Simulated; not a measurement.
# DyCs3F6, revPBE +U: a self-consistent calculation at fixed positions

Program: an electronic-structure code (development build), plane waves with its own PAW datasets. The cell is a known structure type with other elements put in, then strained and with its atoms displaced. It was generated, and needn't be a real material.

## Input

Lengths are in Å, energies in eV and positions fractional. Keys for the starting density, mixing and convergence are left out.

```yaml
crystal:
  lattice:
    - [-0.130437, 6.888728, -0.117574]
    - [6.966697, -0.130437, 0.039204]
    - [3.390306, 3.46259, -4.981756]
  atoms:
    - { symbol: Dy, position: [0.988615, 0.984384, 0.000524] }
    - { symbol: Cs, position: [0.479136, 0.501028, 0.007296] }
    - { symbol: F, position: [0.980951, 0.274908, 0.000539] }
    - { symbol: F, position: [0.303407, 0.025547, 0.99483] }
    - { symbol: F, position: [0.974977, 0.686827, 0.045571] }
    - { symbol: F, position: [0.698226, 0.990601, 0.99092] }
    - { symbol: F, position: [0.231146, 0.213051, 0.563842] }
    - { symbol: F, position: [0.796225, 0.795422, 0.406323] }
    - { symbol: Cs, position: [0.764637, 0.265074, 0.483847] }
    - { symbol: Cs, position: [0.239948, 0.744735, 0.486601] }
kpoints:
  mp_grid: { grid: [3, 3, 4], shift: [0.5, 0.5, 0.5] }
magnetization:
  spin_polarized: true
  magnetic_field: 4.33
scf:
  occupations: { method: gaussian, width: 0.0875 }
hamiltonian:
  pseudopotentials: { kind: paw }
  xc: revpbe
  hubbard:
    projectors: all-electron-ortho-atomic
    sites: [{ species: Dy, l: f, u_eff: 5.12 }]
basis:
  ecutwfc: 420
```

## Result

- Free energy: -32518.5148 eV per cell, -3251.8515 eV per atom (its zero depends on the PAW datasets)
- Energy extrapolated to zero smearing: -32518.5148 eV per cell
- Valence electrons: 89
- k-points at the start of the run: 18
- Spin: collinear
- Total spin moment of the cell: about 5.0 μB

Electrons near each atom are the smooth valence density's integral over a sphere (radii in Å: Dy 1.40, Cs 1.40, F 0.96). The spheres may overlap, only waves up to 11 Å⁻¹ are summed, and the values aren't ionic charges. The spin moments are the program's own, from other spheres that don't overlap.

| Atom | Electrons | Spin moment, μB |
|---|---|---|
| Dy 1 | 18.59 | 4.78 |
| Cs 2 | 6.70 | 0.00 |
| F 3 | 6.77 | 0.01 |
| F 4 | 6.74 | 0.00 |
| F 5 | 6.81 | 0.01 |
| F 6 | 6.77 | 0.00 |
| F 7 | 6.73 | 0.00 |
| F 8 | 6.77 | 0.00 |
| Cs 9 | 6.74 | 0.00 |
| Cs 10 | 6.72 | 0.00 |

Eigenvalues of the Hubbard occupation matrices (spin up; spin down):

- Dy 1 4f: 1.00 1.00 1.00 1.00 1.00 1.00 1.00; 0.00 0.01 0.02 0.02 0.03 1.00 1.00

Long-wave Fourier components of the smooth valence density, as its integral over the cell times exp(-iG·r), in electrons:

| h k l | d, Å | Re | Im |
|---|---|---|---|
| 1 0 1 | 5.739 | 22.4 | 0.27 |
| 0 1 0 | 5.719 | 22.9 | 0.41 |
| 0 1 1 | 5.664 | 25.9 | 2.13 |
| 1 0 0 | 5.560 | 23.2 | 2.00 |
| 1 -1 0 | 4.989 | 17.2 | -0.79 |
| 0 0 1 | 4.940 | 25.0 | -3.74 |
| 1 1 1 | 4.806 | 15.5 | 2.08 |
| 1 -1 1 | 3.567 | 8.33 | 0.83 |
| 0 2 1 | 3.481 | 38.1 | 1.47 |
| 1 1 2 | 3.473 | 9.34 | 2.47 |
| 1 -1 -1 | 3.456 | 10.8 | 1.22 |
| 2 0 1 | 3.441 | 39.4 | 3.55 |
| 1 1 0 | 3.417 | 5.79 | 3.01 |
| 1 -2 0 | 3.027 | 2.45 | -1.29 |

This state isn't known to be the ground state. An open f shell has many self-consistent states, and a run often ends in a higher one.
